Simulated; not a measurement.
# WSr2O6Co, r2SCAN: a self-consistent calculation at fixed positions

Program: an electronic-structure code (development build), plane waves with its own PAW datasets. The cell is a slab in vacuum. It was generated, and needn't be a real material.

## Input

Lengths are in Å, energies in eV and positions fractional. Keys for the starting density, mixing and convergence are left out.

```yaml
crystal:
  lattice:
    - [5.414322, 0.0, 0.0]
    - [-0.040086, 5.418068, 0.0]
    - [0.0, 0.0, 13.363512]
  atoms:
    - { symbol: W, position: [0.86888, 0.157964, 0.067356], spin: 1.0 }
    - { symbol: Sr, position: [0.907571, 0.601054, 0.215188] }
    - { symbol: Sr, position: [0.310729, 0.140765, 0.19113] }
    - { symbol: O, position: [0.125697, 0.373087, 0.079725] }
    - { symbol: O, position: [0.612569, 0.369496, 0.063217] }
    - { symbol: O, position: [0.6369, 0.840354, 0.084548] }
    - { symbol: O, position: [0.13727, 0.924776, 0.070875] }
    - { symbol: O, position: [0.872028, 0.0809, 0.232886] }
    - { symbol: O, position: [0.369709, 0.612299, 0.219013] }
    - { symbol: Co, position: [0.384996, 0.670997, 0.081015], spin: 3.0 }
kpoints:
  mp_grid: { grid: [4, 4, 1], shift: [0.0, 0.0, 0.0] }
magnetization:
  spin_polarized: true
scf:
  occupations: { method: fermi_dirac, width: 0.0587 }
hamiltonian:
  pseudopotentials: { kind: paw }
  xc: r2scan
basis:
  ecutwfc: 500
```

## Result

- Free energy: -26052.7670 eV per cell, -2605.2767 eV per atom (its zero depends on the PAW datasets)
- Energy extrapolated to zero smearing: -26052.7658 eV per cell
- Valence electrons: 87
- k-points at the start of the run: 10
- Spin: collinear
- Total spin moment of the cell: about 3.0 μB

Electrons near each atom are the smooth valence density's integral over a sphere (radii in Å: W 1.40, Sr 1.40, O 0.95, Co 1.39). The spheres may overlap, only waves up to 11 Å⁻¹ are summed, and the values aren't ionic charges. The spin moments are the program's own, from other spheres that don't overlap.

| Atom | Electrons | Spin moment, μB |
|---|---|---|
| W 1 | 13.19 | -0.22 |
| Sr 2 | 8.06 | 0.00 |
| Sr 3 | 8.34 | 0.00 |
| O 4 | 5.88 | 0.01 |
| O 5 | 5.78 | 0.08 |
| O 6 | 5.83 | 0.30 |
| O 7 | 5.82 | 0.10 |
| O 8 | 5.57 | -0.03 |
| O 9 | 5.66 | 0.22 |
| Co 10 | 17.71 | 2.48 |

Long-wave Fourier components of the smooth valence density, as its integral over the cell times exp(-iG·r), in electrons:

| h k l | d, Å | Re | Im |
|---|---|---|---|
| 0 0 1 | 13.364 | 55.3 | -54.2 |
| 0 0 2 | 6.682 | 4.99 | -53.2 |
| 0 1 0 | 5.418 | -1.43 | 2.91 |
| 1 0 0 | 5.414 | -0.82 | -5.26 |
| 0 1 1 | 5.021 | 1.92 | 3.23 |
| 0 1 -1 | 5.021 | -3.14 | 0.38 |
| 1 0 1 | 5.018 | -7.66 | -4.61 |
| 1 0 -1 | 5.018 | 0.79 | -2.86 |
| 0 0 3 | 4.455 | -7.89 | -26.6 |
| 0 1 2 | 4.208 | 4.10 | 1.13 |
| 0 1 -2 | 4.208 | -2.70 | -1.59 |
| 1 0 2 | 4.207 | -11.1 | 4.72 |
| 1 0 -2 | 4.207 | 1.43 | -3.37 |
| 1 -1 0 | 3.844 | 0.16 | 21.4 |

This state isn't known to be the ground state.
